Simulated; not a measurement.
# Pb2Li2, PBE: a self-consistent calculation at fixed positions

Program: an electronic-structure code (development build), plane waves with its own PAW datasets. The cell is strained, with displaced atoms. It was generated, and needn't be a real material.

## Input

Lengths are in Å, energies in eV and positions fractional. Keys for the starting density, mixing and convergence are left out.

```yaml
crystal:
  lattice:
    - [3.550299, -0.018254, -3.532693]
    - [0.000713, 3.594072, 0.018967]
    - [3.555049, 0.01968, 3.537443]
  atoms:
    - { symbol: Pb, position: [0.998041, 0.981535, 0.984426] }
    - { symbol: Pb, position: [0.492419, 0.006296, 0.497205] }
    - { symbol: Li, position: [0.012146, 0.50683, 0.494367] }
    - { symbol: Li, position: [0.511262, 0.523504, 0.997812] }
kpoints:
  mp_grid: { grid: [4, 5, 4], shift: [0.5, 0.0, 0.5] }
magnetization:
  spin_polarized: false
scf:
  occupations: { method: fermi_dirac, width: 0.017 }
  lower_state_search: "off"
hamiltonian:
  pseudopotentials: { kind: paw }
  xc: pbe
basis:
  ecutwfc: 420
```

## Result

- Free energy: -24223.1290 eV per cell, -6055.7822 eV per atom (its zero depends on the PAW datasets)
- Energy extrapolated to zero smearing: -24223.1257 eV per cell
- Valence electrons: 34
- k-points at the start of the run: 40
- Spin: not polarised

Electrons near each atom are the smooth valence density's integral over a sphere (radii in Å: Pb 1.40, Li 1.40). The spheres may overlap, only waves up to 11 Å⁻¹ are summed, and the values aren't ionic charges.

| Atom | Electrons |
|---|---|
| Pb 1 | 12.03 |
| Pb 2 | 12.03 |
| Li 3 | 2.60 |
| Li 4 | 2.60 |

Long-wave Fourier components of the smooth valence density, as its integral over the cell times exp(-iG·r), in electrons:

| h k l | d, Å | Re | Im |
|---|---|---|---|
| 0 0 1 | 5.015 | -0.05 | 0.82 |
| 1 0 0 | 5.008 | 0.01 | -0.40 |
| 0 1 0 | 3.594 | 13.7 | 1.07 |
| 1 0 1 | 3.553 | 13.4 | 1.73 |
| 1 0 -1 | 3.535 | 13.4 | -0.09 |
| 0 1 1 | 2.932 | -0.15 | 1.93 |
| 1 -1 0 | 2.930 | -0.01 | -1.19 |
| 0 1 -1 | 2.910 | 0.03 | 0.71 |
| 1 1 0 | 2.910 | -0.09 | 0.70 |
| 1 -1 -1 | 2.534 | 15.4 | -0.80 |
| 1 1 1 | 2.527 | 15.2 | 1.03 |
| 1 -1 1 | 2.526 | 15.4 | 0.75 |
| 0 0 2 | 2.507 | 15.2 | 1.54 |
| 1 1 -1 | 2.507 | 15.2 | -0.51 |

This state isn't known to be the ground state.
